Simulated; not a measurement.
# N2Ti2Br2, PBE: a self-consistent calculation at fixed positions

Program: an electronic-structure code (development build), plane waves with its own PAW datasets. The cell is a known structure type with other elements put in, then strained and with its atoms displaced. It was generated, and needn't be a real material.

## Input

Lengths are in Å, energies in eV and positions fractional. Keys for the starting density, mixing and convergence are left out.

```yaml
crystal:
  lattice:
    - [3.693294, -0.024422, 0.082141]
    - [-0.021782, 3.269975, -0.01126]
    - [0.186646, -0.028687, 8.497286]
  atoms:
    - { symbol: "N", position: [0.018432, 0.002599, 0.975817] }
    - { symbol: "N", position: [0.502283, 0.523114, 0.02514] }
    - { symbol: Ti, position: [0.987599, 0.498814, 0.081273] }
    - { symbol: Ti, position: [0.52119, 0.027013, 0.920389] }
    - { symbol: Br, position: [0.006919, 0.037732, 0.30551] }
    - { symbol: Br, position: [0.510675, 0.503166, 0.69042] }
kpoints:
  mp_grid: { grid: [5, 6, 2], shift: [0.0, 0.5, 0.0] }
magnetization:
  spin_polarized: false
scf:
  occupations: { method: fermi_dirac }
  lower_state_search: "off"
hamiltonian:
  pseudopotentials: { kind: paw }
  xc: pbe
basis:
  ecutwfc: 420
```

## Result

- Free energy: -11340.5035 eV per cell, -1890.0839 eV per atom (its zero depends on the PAW datasets)
- Energy extrapolated to zero smearing: -11340.5033 eV per cell
- Valence electrons: 48
- k-points at the start of the run: 30
- Spin: not polarised

Electrons near each atom are the smooth valence density's integral over a sphere (radii in Å: N 1.02, Ti 1.40, Br 1.40). The spheres may overlap, only waves up to 11 Å⁻¹ are summed, and the values aren't ionic charges.

| Atom | Electrons |
|---|---|
| N 1 | 5.27 |
| N 2 | 5.28 |
| Ti 3 | 12.43 |
| Ti 4 | 12.40 |
| Br 5 | 6.19 |
| Br 6 | 6.16 |

Long-wave Fourier components of the smooth valence density, as the integral over the cell of the density times exp(-iG·r), in electrons:

| h k l | d, Å | Re | Im |
|---|---|---|---|
| 0 0 1 | 8.491 | 24.3 | -0.18 |
| 0 0 2 | 4.245 | 10.8 | -0.33 |
| 1 0 0 | 3.690 | 0.03 | 1.44 |
| 1 0 1 | 3.441 | -0.43 | -12.1 |
| 1 0 -1 | 3.331 | 0.54 | 13.7 |
| 0 1 0 | 3.270 | -0.17 | -1.64 |
| 0 1 -1 | 3.058 | 0.15 | -3.10 |
| 0 1 1 | 3.045 | 0.01 | 2.14 |
| 1 0 2 | 2.848 | -0.20 | -5.95 |
| 0 0 3 | 2.830 | 11.3 | 0.10 |
| 1 0 -2 | 2.726 | -0.18 | 6.83 |
| 0 1 -2 | 2.599 | -1.28 | -15.3 |
| 0 1 2 | 2.583 | 1.42 | 15.3 |
| 1 -1 0 | 2.463 | -2.81 | -0.30 |

This state isn't known to be the ground state.
